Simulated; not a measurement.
# Y2Sb2C2, PBE: a self-consistent calculation at fixed positions

Program: an electronic-structure code (development build), plane waves with its own PAW datasets. The cell is a known structure type with other elements put in, at an estimated volume. It was generated, and needn't be a real material.

## Input

Lengths are in Å, energies in eV and positions fractional. Keys for the starting density, mixing and convergence are left out.

```yaml
crystal:
  lattice:
    - [4.158354, 0.0, 0.0]
    - [2.079177, -5.359127, 0.0]
    - [0.0, 0.0, -5.918242]
  atoms:
    - { symbol: "Y", position: [0.3099, 0.3802, 0.75] }
    - { symbol: "Y", position: [0.6901, 0.6198, 0.25] }
    - { symbol: Sb, position: [0.6058, 0.7884, 0.75] }
    - { symbol: Sb, position: [0.3942, 0.2116, 0.25] }
    - { symbol: C, position: [0.0, 0.0, 0.0] }
    - { symbol: C, position: [0.0, 0.0, 0.5] }
kpoints:
  mp_grid: { grid: [5, 4, 3], shift: [0.5, 0.0, 0.0] }
magnetization:
  spin_polarized: false
scf:
  occupations: { method: cold, width: 0.0344 }
  lower_state_search: "off"
hamiltonian:
  pseudopotentials: { kind: paw }
  xc: pbe
basis:
  ecutwfc: 420
```

## Result

- Free energy: -21162.4811 eV per cell, -3527.0802 eV per atom (its zero depends on the PAW datasets)
- Energy extrapolated to zero smearing: -21162.4809 eV per cell
- Valence electrons: 60
- k-points at the start of the run: 22
- Spin: not polarised

Electrons near each atom are the smooth valence density's integral over a sphere (radii in Å: Y 1.40, Sb 1.40, C 1.06). The spheres may overlap, only waves up to 11 Å⁻¹ are summed, and the values aren't ionic charges.

| Atom | Electrons |
|---|---|
| Y 1 | 8.83 |
| Y 2 | 8.83 |
| Sb 3 | 13.19 |
| Sb 4 | 13.19 |
| C 5 | 3.11 |
| C 6 | 3.11 |

Long-wave Fourier components of the smooth valence density, as its integral over the cell times exp(-iG·r), in electrons:

| h k l | d, Å | Re | Im |
|---|---|---|---|
| 0 1 0 | 5.359 | 0.56 | 0.00 |
| 0 1 1 | 3.973 | -11.6 | 0.00 |
| 0 1 -1 | 3.973 | 11.6 | 0.00 |
| 1 0 0 | 3.877 | -15.9 | 0.00 |
| 1 1 0 | 3.877 | -15.9 | 0.00 |
| 1 0 1 | 3.243 | -1.22 | 0.00 |
| 1 0 -1 | 3.243 | 1.22 | 0.00 |
| 1 1 1 | 3.243 | 1.22 | 0.00 |
| 1 1 -1 | 3.243 | -1.22 | 0.00 |
| 0 0 2 | 2.959 | -23.3 | 0.00 |
| 1 2 0 | 2.710 | 19.0 | 0.00 |
| 1 -1 0 | 2.710 | 19.0 | 0.00 |
| 0 2 0 | 2.680 | -9.88 | 0.00 |
| 0 1 2 | 2.591 | 6.21 | 0.00 |

This state isn't known to be the ground state.
